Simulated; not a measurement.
# Rb4O8CoIrSi2, PBE +U: a self-consistent calculation at fixed positions

Program: an electronic-structure code (development build), plane waves with its own PAW datasets. The cell is a crystal's, with a point defect. It was generated, and needn't be a real material.

## Input

Lengths are in Å, energies in eV and positions fractional. Keys for the starting density, mixing and convergence are left out.

```yaml
crystal:
  lattice:
    - [5.619937, -0.046269, -0.029803]
    - [2.859348, -6.012906, -0.008702]
    - [0.041735, 0.008135, -7.948322]
  atoms:
    - { symbol: Rb, position: [0.070804, 0.849019, 0.76941] }
    - { symbol: Rb, position: [0.918173, 0.160197, 0.276296] }
    - { symbol: Rb, position: [0.596219, 0.825774, 0.413938] }
    - { symbol: Rb, position: [0.414157, 0.17799, 0.921489] }
    - { symbol: O, position: [0.637301, 0.711875, 0.783391] }
    - { symbol: O, position: [0.350809, 0.302067, 0.289374] }
    - { symbol: Co, position: [0.778503, 0.415417, 0.69186], spin: 3.0 }
    - { symbol: Ir, position: [0.211446, 0.585644, 0.196798], spin: -1.0 }
    - { symbol: Si, position: [0.700458, 0.60161, 0.974776] }
    - { symbol: Si, position: [0.303271, 0.394607, 0.47782] }
    - { symbol: O, position: [0.433799, 0.68106, 0.080968] }
    - { symbol: O, position: [0.562249, 0.320866, 0.577617] }
    - { symbol: O, position: [0.873973, 0.686651, 0.074208] }
    - { symbol: O, position: [0.112061, 0.315987, 0.568662] }
    - { symbol: O, position: [0.820239, 0.353682, 0.939109] }
    - { symbol: O, position: [0.179679, 0.649086, 0.442916] }
kpoints:
  mp_grid: { grid: [4, 3, 3], shift: [0.0, 0.0, 0.0] }
magnetization:
  spin_polarized: true
scf:
  occupations: { method: fermi_dirac }
  lower_state_search: "off"
hamiltonian:
  pseudopotentials: { kind: paw }
  xc: pbe
  hubbard:
    projectors: all-electron-ortho-atomic
    sites:
      - { species: Co, l: d, u_eff: 2.93 }
      - { species: Ir, l: d, u_eff: 1.45 }
total_charge: 1
basis:
  ecutwfc: 420
```

## Result

- Free energy: -35952.1250 eV per cell, -2247.0078 eV per atom (its zero depends on the PAW datasets)
- Energy extrapolated to zero smearing: -35952.0996 eV per cell
- Valence electrons: 125
- k-points at the start of the run: 19
- Spin: collinear
- Total spin moment of the cell: about 1.0 μB

Electrons near each atom are the smooth valence density's integral over a sphere (radii in Å: Rb 1.40, O 0.95, Co 1.39, Ir 1.40, Si 1.40). The spheres may overlap, only waves up to 11 Å⁻¹ are summed, and the values aren't ionic charges. The spin moments are the program's own, from other spheres that don't overlap.

| Atom | Electrons | Spin moment, μB |
|---|---|---|
| Rb 1 | 7.45 | 0.00 |
| Rb 2 | 7.46 | 0.00 |
| Rb 3 | 7.45 | 0.00 |
| Rb 4 | 7.46 | 0.00 |
| O 5 | 5.80 | 0.04 |
| O 6 | 5.94 | -0.06 |
| Co 7 | 17.05 | 2.33 |
| Ir 8 | 16.62 | -0.79 |
| Si 9 | 8.42 | -0.01 |
| Si 10 | 8.74 | 0.00 |
| O 11 | 5.92 | -0.13 |
| O 12 | 5.91 | 0.05 |
| O 13 | 5.90 | -0.11 |
| O 14 | 5.86 | 0.05 |
| O 15 | 5.91 | 0.05 |
| O 16 | 5.89 | -0.06 |

Long-wave Fourier components of the smooth valence density, as its integral over the cell times exp(-iG·r), in electrons:

| h k l | d, Å | Re | Im |
|---|---|---|---|
| 0 0 1 | 7.948 | -1.25 | 0.18 |
| 0 1 0 | 5.989 | -35.2 | -0.57 |
| 1 1 0 | 5.120 | 4.72 | -0.72 |
| 1 0 0 | 5.055 | 0.83 | 2.25 |
| 0 1 -1 | 4.788 | -9.42 | 11.7 |
| 0 1 1 | 4.778 | 11.2 | 10.6 |
| 1 1 1 | 4.321 | 25.8 | -0.52 |
| 1 1 -1 | 4.287 | -27.2 | -3.39 |
| 1 0 1 | 4.286 | -27.9 | 1.59 |
| 1 0 -1 | 4.245 | 26.6 | 2.51 |
| 0 0 2 | 3.974 | -11.1 | -8.40 |
| 0 1 -2 | 3.315 | 4.50 | -19.6 |
| 0 1 2 | 3.308 | 3.95 | 18.6 |
| 1 2 0 | 3.280 | -12.2 | 0.70 |

This state isn't known to be the ground state.
